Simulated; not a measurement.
# Sr2Ni2O4, PBE: a self-consistent calculation at fixed positions

Program: an electronic-structure code (development build), plane waves with its own PAW datasets. The cell matches entry 2002309 of the Crystallography Open Database, at 0.996 times its volume per atom.

## Input

Lengths are in Å, energies in eV and positions fractional. Keys for the starting density, mixing and convergence are left out.

```yaml
crystal:
  lattice:
    - [3.576646, 0.0, 0.0]
    - [1.788323, -8.171053, 0.0]
    - [0.0, 0.0, -3.91024]
  atoms:
    - { symbol: Sr, position: [0.331, 0.338, 0.75] }
    - { symbol: Sr, position: [0.669, 0.662, 0.25] }
    - { symbol: Ni, position: [0.061, 0.878, 0.75] }
    - { symbol: Ni, position: [0.939, 0.122, 0.25] }
    - { symbol: O, position: [0.945, 0.11, 0.75] }
    - { symbol: O, position: [0.055, 0.89, 0.25] }
    - { symbol: O, position: [0.181, 0.638, 0.75] }
    - { symbol: O, position: [0.819, 0.362, 0.25] }
kpoints:
  mp_grid: { grid: [5, 3, 5], shift: [0.0, 0.0, 0.5] }
magnetization:
  spin_polarized: false
scf:
  occupations: { method: fermi_dirac, width: 0.0239 }
  lower_state_search: "off"
hamiltonian:
  pseudopotentials: { kind: paw }
  xc: pbe
total_charge: 2
basis:
  ecutwfc: 420
```

## Result

- Free energy: -21059.1340 eV per cell, -2632.3918 eV per atom (its zero depends on the PAW datasets)
- Energy extrapolated to zero smearing: -21059.1239 eV per cell
- Valence electrons: 78
- k-points at the start of the run: 24
- Spin: not polarised

Electrons near each atom are the smooth valence density's integral over a sphere (radii in Å: Sr 1.40, Ni 1.38, O 0.95). The spheres may overlap, only waves up to 11 Å⁻¹ are summed, and the values aren't ionic charges.

| Atom | Electrons |
|---|---|
| Sr 1 | 8.03 |
| Sr 2 | 8.03 |
| Ni 3 | 17.79 |
| Ni 4 | 17.79 |
| O 5 | 5.55 |
| O 6 | 5.55 |
| O 7 | 5.50 |
| O 8 | 5.50 |

Long-wave Fourier components of the smooth valence density, as its integral over the cell times exp(-iG·r), in electrons:

| h k l | d, Å | Re | Im |
|---|---|---|---|
| 0 1 0 | 8.171 | 16.8 | 0.00 |
| 0 2 0 | 4.085 | -4.31 | 0.00 |
| 0 1 1 | 3.527 | -11.7 | 0.00 |
| 0 1 -1 | 3.527 | 11.7 | 0.00 |
| 1 0 0 | 3.494 | 34.2 | 0.00 |
| 1 1 0 | 3.494 | 34.2 | 0.00 |
| 1 2 0 | 2.990 | 16.0 | 0.00 |
| 1 -1 0 | 2.990 | 16.0 | 0.00 |
| 0 2 1 | 2.825 | -17.0 | 0.00 |
| 0 2 -1 | 2.825 | 17.0 | 0.00 |
| 0 3 0 | 2.724 | -5.49 | 0.00 |
| 1 0 1 | 2.605 | 20.7 | 0.00 |
| 1 0 -1 | 2.605 | -20.7 | 0.00 |
| 1 1 1 | 2.605 | -20.7 | 0.00 |

This state isn't known to be the ground state.
